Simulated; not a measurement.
# LiV, PBEsol: a self-consistent calculation at fixed positions

Program: an electronic-structure code (development build), plane waves with its own PAW datasets. The system is an isolated atom, molecule or cluster in a periodic box.

## Input

Lengths are in Å, energies in eV and positions fractional. Keys for the starting density, mixing and convergence are left out.

```yaml
crystal:
  lattice:
    - [11.850606, 0.0, 0.0]
    - [0.0, 13.774551, 0.0]
    - [0.0, 0.0, 11.327689]
  atoms:
    - { symbol: Li, position: [0.916421, 0.821615, 0.708754] }
    - { symbol: V, position: [0.888579, 0.638359, 0.759073] }
kpoints:
  mp_grid: { grid: [1, 1, 1], shift: [0.0, 0.0, 0.0] }
magnetization:
  spin_polarized: false
scf:
  occupations: { method: fermi_dirac }
  lower_state_search: "off"
hamiltonian:
  pseudopotentials: { kind: paw }
  xc: pbesol
basis:
  ecutwfc: 420
```

## Result

- Free energy: -3079.6889 eV per cell, -1539.8445 eV per atom (its zero depends on the PAW datasets)
- Energy extrapolated to zero smearing: -3079.3546 eV per cell
- Valence electrons: 16
- k-points at the start of the run: 1
- Spin: not polarised

Electrons near each atom are the smooth valence density's integral over a sphere (radii in Å: Li 1.40, V 1.40). The spheres may overlap, only waves up to 11 Å⁻¹ are summed, and the values aren't ionic charges.

| Atom | Electrons |
|---|---|
| Li 1 | 2.34 |
| V 2 | 11.61 |

Long-wave Fourier components of the smooth valence density, as its integral over the cell times exp(-iG·r), in electrons:

| h k l | d, Å | Re | Im |
|---|---|---|---|
| 0 1 0 | 13.775 | -7.16 | 12.4 |
| 1 0 0 | 11.851 | 12.0 | 9.48 |
| 0 0 1 | 11.328 | 0.06 | 15.1 |
| 1 1 0 | 8.983 | -12.5 | 4.74 |
| 1 -1 0 | 8.983 | 2.11 | -13.8 |
| 0 1 1 | 8.749 | -12.3 | -6.92 |
| 0 1 -1 | 8.749 | 11.1 | 6.81 |
| 1 0 1 | 8.188 | -9.03 | 11.5 |
| 1 0 -1 | 8.188 | 9.01 | -11.2 |
| 1 1 1 | 7.039 | -4.98 | -12.4 |
| 1 1 -1 | 7.039 | 3.90 | 11.5 |
| 1 -1 1 | 7.039 | 12.7 | 1.67 |
| 1 -1 -1 | 7.039 | -13.6 | -2.25 |
| 0 2 0 | 6.887 | -3.92 | -9.81 |

This state isn't known to be the ground state.
